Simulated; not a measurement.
# C6Sc2EuMo5, PBE: a self-consistent calculation at fixed positions

Program: an electronic-structure code (development build), plane waves with its own PAW datasets. The cell is a crystal's, with a point defect. It was generated, and needn't be a real material.

## Input

Lengths are in Å, energies in eV and positions fractional. Keys for the starting density, mixing and convergence are left out.

```yaml
crystal:
  lattice:
    - [3.529703, -0.000143, -0.00083]
    - [-1.764976, 3.056511, 0.000761]
    - [-0.00415, 0.001995, 17.652026]
  atoms:
    - { symbol: C, position: [0.321635, 0.65253, 0.250009] }
    - { symbol: C, position: [0.684943, 0.351584, 0.748257] }
    - { symbol: C, position: [0.339652, 0.682961, 0.587945] }
    - { symbol: C, position: [0.64752, 0.314074, 0.087461] }
    - { symbol: C, position: [0.340017, 0.688002, 0.909313] }
    - { symbol: C, position: [0.630674, 0.300969, 0.404597] }
    - { symbol: Sc, position: [0.990837, 0.987763, 0.99645] }
    - { symbol: Sc, position: [0.003894, 0.012733, 0.502342] }
    - { symbol: Eu, position: [0.322826, 0.688501, 0.133792] }
    - { symbol: Mo, position: [0.669697, 0.322575, 0.631263] }
    - { symbol: Mo, position: [0.344067, 0.676297, 0.369938] }
    - { symbol: Mo, position: [0.673848, 0.321154, 0.869048] }
    - { symbol: Mo, position: [0.350002, 0.685908, 0.743604] }
    - { symbol: Mo, position: [0.653728, 0.323545, 0.244942] }
kpoints:
  mp_grid: { grid: [6, 6, 1], shift: [0.0, 0.0, 0.0] }
magnetization:
  spin_polarized: false
scf:
  occupations: { method: fermi_dirac }
  lower_state_search: "off"
hamiltonian:
  pseudopotentials: { kind: paw }
  xc: pbe
basis:
  ecutwfc: 420
```

## Result

- Free energy: -39315.8503 eV per cell, -2808.2750 eV per atom (its zero depends on the PAW datasets)
- Energy extrapolated to zero smearing: -39315.4627 eV per cell
- Valence electrons: 133
- k-points at the start of the run: 20
- Spin: not polarised

Electrons near each atom are the smooth valence density's integral over a sphere (radii in Å: C 1.06, Sc 1.40, Eu 1.40, Mo 1.40). The spheres may overlap, only waves up to 11 Å⁻¹ are summed, and the values aren't ionic charges.

| Atom | Electrons |
|---|---|
| C 1 | 4.29 |
| C 2 | 4.24 |
| C 3 | 3.76 |
| C 4 | 3.84 |
| C 5 | 3.78 |
| C 6 | 3.81 |
| Sc 7 | 9.59 |
| Sc 8 | 9.56 |
| Eu 9 | 15.69 |
| Mo 10 | 12.96 |
| Mo 11 | 12.95 |
| Mo 12 | 12.88 |
| Mo 13 | 13.06 |
| Mo 14 | 13.11 |

Long-wave Fourier components of the smooth valence density, as its integral over the cell times exp(-iG·r), in electrons:

| h k l | d, Å | Re | Im |
|---|---|---|---|
| 0 0 1 | 17.652 | 1.67 | -1.99 |
| 0 0 2 | 8.826 | -11.2 | -4.34 |
| 0 0 3 | 5.884 | -1.86 | -0.11 |
| 0 0 4 | 4.413 | -8.09 | 4.37 |
| 0 0 5 | 3.530 | -0.78 | 3.72 |
| 1 -1 0 | 3.057 | -22.3 | 1.31 |
| 1 0 0 | 3.057 | -20.3 | -1.48 |
| 0 1 0 | 3.056 | -14.4 | 2.07 |
| 1 -1 -1 | 3.012 | -7.80 | -1.46 |
| 1 0 -1 | 3.012 | 9.24 | -1.60 |
| 0 1 1 | 3.012 | 6.97 | 2.49 |
| 1 -1 1 | 3.012 | 4.04 | -0.04 |
| 1 0 1 | 3.012 | -8.43 | 1.38 |
| 0 1 -1 | 3.011 | -7.13 | 0.87 |

This state isn't known to be the ground state.
